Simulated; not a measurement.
# Ga2CaAl2, r2SCAN: a self-consistent calculation at fixed positions

Program: an electronic-structure code (development build), plane waves with its own PAW datasets. The cell is a slab in vacuum. It was generated, and needn't be a real material.

## Input

Lengths are in Å, energies in eV and positions fractional. Keys for the starting density, mixing and convergence are left out.

```yaml
crystal:
  lattice:
    - [6.351879, 0.0, 0.0]
    - [1.578291, -4.088499, 0.0]
    - [0.0, 0.0, 19.86149815]
  atoms:
    - { symbol: Ga, position: [0.120091, 0.361907, 0.49567584] }
    - { symbol: Ga, position: [0.717769, 0.623524, 0.45325966] }
    - { symbol: Ca, position: [0.785994, 0.107405, 0.57203631] }
    - { symbol: Al, position: [0.474845, 0.241237, 0.42796369] }
    - { symbol: Al, position: [0.342937, 0.813948, 0.52577354] }
kpoints:
  mp_grid: { grid: [3, 5, 1], shift: [0.5, 0.0, 0.0] }
magnetization:
  spin_polarized: false
scf:
  occupations: { method: gaussian, width: 0.2497 }
  lower_state_search: "off"
hamiltonian:
  pseudopotentials: { kind: paw }
  xc: r2scan
efield:
  axis: 3
  dipole_correction: true
  amplitude: -0.155
basis:
  ecutwfc: 500
```

## Result

- Free energy: -10481.3266 eV per cell, -2096.2653 eV per atom (its zero depends on the PAW datasets)
- Energy extrapolated to zero smearing: -10481.2830 eV per cell
- Valence electrons: 42
- k-points at the start of the run: 8
- Spin: not polarised

Electrons near each atom are the smooth valence density's integral over a sphere (radii in Å: Ga 1.40, Ca 1.40, Al 1.40). The spheres may overlap, only waves up to 11 Å⁻¹ are summed, and the values aren't ionic charges.

| Atom | Electrons |
|---|---|
| Ga 1 | 12.14 |
| Ga 2 | 12.02 |
| Ca 3 | 8.30 |
| Al 4 | 1.88 |
| Al 5 | 1.94 |

Long-wave Fourier components of the smooth valence density, as its integral over the cell times exp(-iG·r), in electrons:

| h k l | d, Å | Re | Im |
|---|---|---|---|
| 0 0 1 | 19.861 | -39.5 | -0.61 |
| 0 0 2 | 9.931 | 32.7 | 1.55 |
| 0 0 3 | 6.620 | -23.8 | -2.90 |
| 1 0 0 | 5.926 | 4.97 | 9.26 |
| 1 0 1 | 5.678 | -5.20 | -6.26 |
| 1 0 -1 | 5.678 | -5.05 | -9.80 |
| 1 0 2 | 5.089 | 5.26 | 1.59 |
| 1 0 -2 | 5.089 | 5.71 | 7.70 |
| 0 0 4 | 4.965 | 14.7 | 4.58 |
| 1 0 3 | 4.415 | -4.72 | 3.63 |
| 1 0 -3 | 4.415 | -6.94 | -3.46 |
| 1 1 0 | 4.132 | -10.4 | -5.77 |
| 0 1 0 | 4.088 | -8.47 | -4.91 |
| 1 1 1 | 4.045 | 6.93 | 10.2 |

This state isn't known to be the ground state.
